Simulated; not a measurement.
# Pr2Sb4Cu2, a composed functional: a self-consistent calculation at fixed positions

Program: an electronic-structure code (development build), plane waves with its own PAW datasets. The cell is a known structure type with other elements put in, at an estimated volume. It was generated, and needn't be a real material.

## Input

Lengths are in Å, energies in eV and positions fractional. Keys for the starting density, mixing and convergence are left out.

```yaml
crystal:
  lattice:
    - [4.140692, 0.0, 0.0]
    - [0.0, 4.140692, 0.0]
    - [0.0, 0.0, 10.505367]
  atoms:
    - { symbol: Pr, position: [0.25, 0.25, 0.23632] }
    - { symbol: Pr, position: [0.75, 0.75, 0.76368] }
    - { symbol: Sb, position: [0.75, 0.25, 0.0] }
    - { symbol: Sb, position: [0.25, 0.75, 0.0] }
    - { symbol: Sb, position: [0.75, 0.75, 0.33565] }
    - { symbol: Sb, position: [0.25, 0.25, 0.66435] }
    - { symbol: Cu, position: [0.75, 0.25, 0.5] }
    - { symbol: Cu, position: [0.25, 0.75, 0.5] }
kpoints:
  mp_grid: { grid: [4, 4, 2], shift: [0.5, 0.5, 0.0] }
magnetization:
  spin_polarized: false
scf:
  occupations: { method: fermi_dirac, width: 0.0108 }
  lower_state_search: "off"
hamiltonian:
  pseudopotentials: { kind: paw }
  xc:
    exchange: { pbe: { weight: 1.0, kappa: 1.262, mu: 0.1814 } }
    correlation: lda
basis:
  ecutwfc: 420
```

## Result

- Free energy: -53276.3850 eV per cell, -6659.5481 eV per atom (its zero depends on the PAW datasets)
- Energy extrapolated to zero smearing: -53276.3777 eV per cell
- Valence electrons: 124
- k-points at the start of the run: 6
- Spin: not polarised

Electrons near each atom are the smooth valence density's integral over a sphere (radii in Å: Pr 1.40, Sb 1.40, Cu 1.40). The spheres may overlap, only waves up to 11 Å⁻¹ are summed, and the values aren't ionic charges.

| Atom | Electrons |
|---|---|
| Pr 1 | 10.54 |
| Pr 2 | 10.54 |
| Sb 3 | 13.34 |
| Sb 4 | 13.34 |
| Sb 5 | 13.42 |
| Sb 6 | 13.42 |
| Cu 7 | 18.52 |
| Cu 8 | 18.52 |

Long-wave Fourier components of the smooth valence density, as its integral over the cell times exp(-iG·r), in electrons:

| h k l | d, Å | Re | Im |
|---|---|---|---|
| 0 0 1 | 10.505 | -21.1 | 0.00 |
| 0 0 2 | 5.253 | 28.6 | 0.00 |
| 0 1 1 | 3.852 | 3.33 | 0.00 |
| 0 1 -1 | 3.852 | -3.33 | 0.00 |
| 1 0 1 | 3.852 | 3.33 | 0.00 |
| 1 0 -1 | 3.852 | -3.33 | 0.00 |
| 0 0 3 | 3.502 | 5.43 | 0.00 |
| 0 1 2 | 3.252 | -19.0 | 0.00 |
| 0 1 -2 | 3.252 | 19.0 | 0.00 |
| 1 0 2 | 3.252 | -19.0 | 0.00 |
| 1 0 -2 | 3.252 | 19.0 | 0.00 |
| 1 1 0 | 2.928 | 18.2 | 0.00 |
| 1 -1 0 | 2.928 | -18.2 | 0.00 |
| 1 1 1 | 2.820 | -3.65 | 0.00 |

This state isn't known to be the ground state.
